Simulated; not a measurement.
# Ge2CeAg2, r2SCAN +U: a self-consistent calculation at fixed positions

Program: an electronic-structure code (development build), plane waves with its own PAW datasets. The cell matches entry 1509772 of the Crystallography Open Database, at 0.976 times its volume per atom.

## Input

Lengths are in Å, energies in eV and positions fractional. Keys for the starting density, mixing and convergence are left out.

```yaml
crystal:
  lattice:
    - [0.0, 4.26457, 0.0]
    - [4.26457, 0.0, 0.0]
    - [2.132285, 2.132285, -5.444765]
  atoms:
    - { symbol: Ge, position: [0.38, 0.38, 0.24] }
    - { symbol: Ge, position: [0.62, 0.62, 0.76] }
    - { symbol: Ce, position: [0.0, 0.0, 0.0] }
    - { symbol: Ag, position: [0.75, 0.25, 0.5] }
    - { symbol: Ag, position: [0.25, 0.75, 0.5] }
kpoints:
  mp_grid: { grid: [5, 5, 4], shift: [0.5, 0.5, 0.5] }
magnetization:
  spin_polarized: false
scf:
  occupations: { method: fermi_dirac }
hamiltonian:
  pseudopotentials: { kind: paw }
  xc: r2scan
  hubbard:
    projectors: all-electron-ortho-atomic
    sites: [{ species: Ce, l: f, u_eff: 3.42 }]
basis:
  ecutwfc: 500
```

## Result

- Free energy: -30403.9798 eV per cell, -6080.7960 eV per atom (its zero depends on the PAW datasets)
- Energy extrapolated to zero smearing: -30403.9214 eV per cell
- Valence electrons: 78
- k-points at the start of the run: 30
- Spin: not polarised

Electrons near each atom are the smooth valence density's integral over a sphere (radii in Å: Ge 1.40, Ce 1.40, Ag 1.40). The spheres may overlap, only waves up to 11 Å⁻¹ are summed, and the values aren't ionic charges.

| Atom | Electrons |
|---|---|
| Ge 1 | 13.18 |
| Ge 2 | 13.18 |
| Ce 3 | 9.24 |
| Ag 4 | 18.34 |
| Ag 5 | 18.34 |

Eigenvalues of the Hubbard occupation matrices (for one spin):

- Ce 3 4f: 0.01 0.01 0.01 0.01 0.01 0.01 0.47

Long-wave Fourier components of the smooth valence density, as its integral over the cell times exp(-iG·r), in electrons:

| h k l | d, Å | Re | Im |
|---|---|---|---|
| 0 0 1 | 5.445 | -23.0 | 0.00 |
| 0 1 0 | 3.971 | -9.64 | 0.00 |
| 0 1 1 | 3.971 | -9.64 | 0.00 |
| 1 0 0 | 3.971 | -9.64 | 0.00 |
| 1 0 1 | 3.971 | -9.64 | 0.00 |
| 1 1 1 | 3.015 | -1.49 | 0.00 |
| 1 -1 0 | 3.015 | -1.50 | 0.00 |
| 0 1 2 | 2.764 | 15.6 | 0.00 |
| 0 1 -1 | 2.764 | 15.7 | 0.00 |
| 1 0 2 | 2.764 | 15.6 | 0.00 |
| 1 0 -1 | 2.764 | 15.7 | 0.00 |
| 0 0 2 | 2.722 | 8.89 | 0.00 |
| 1 1 0 | 2.638 | 27.4 | 0.00 |
| 1 1 2 | 2.638 | 27.4 | 0.00 |

This state isn't known to be the ground state.
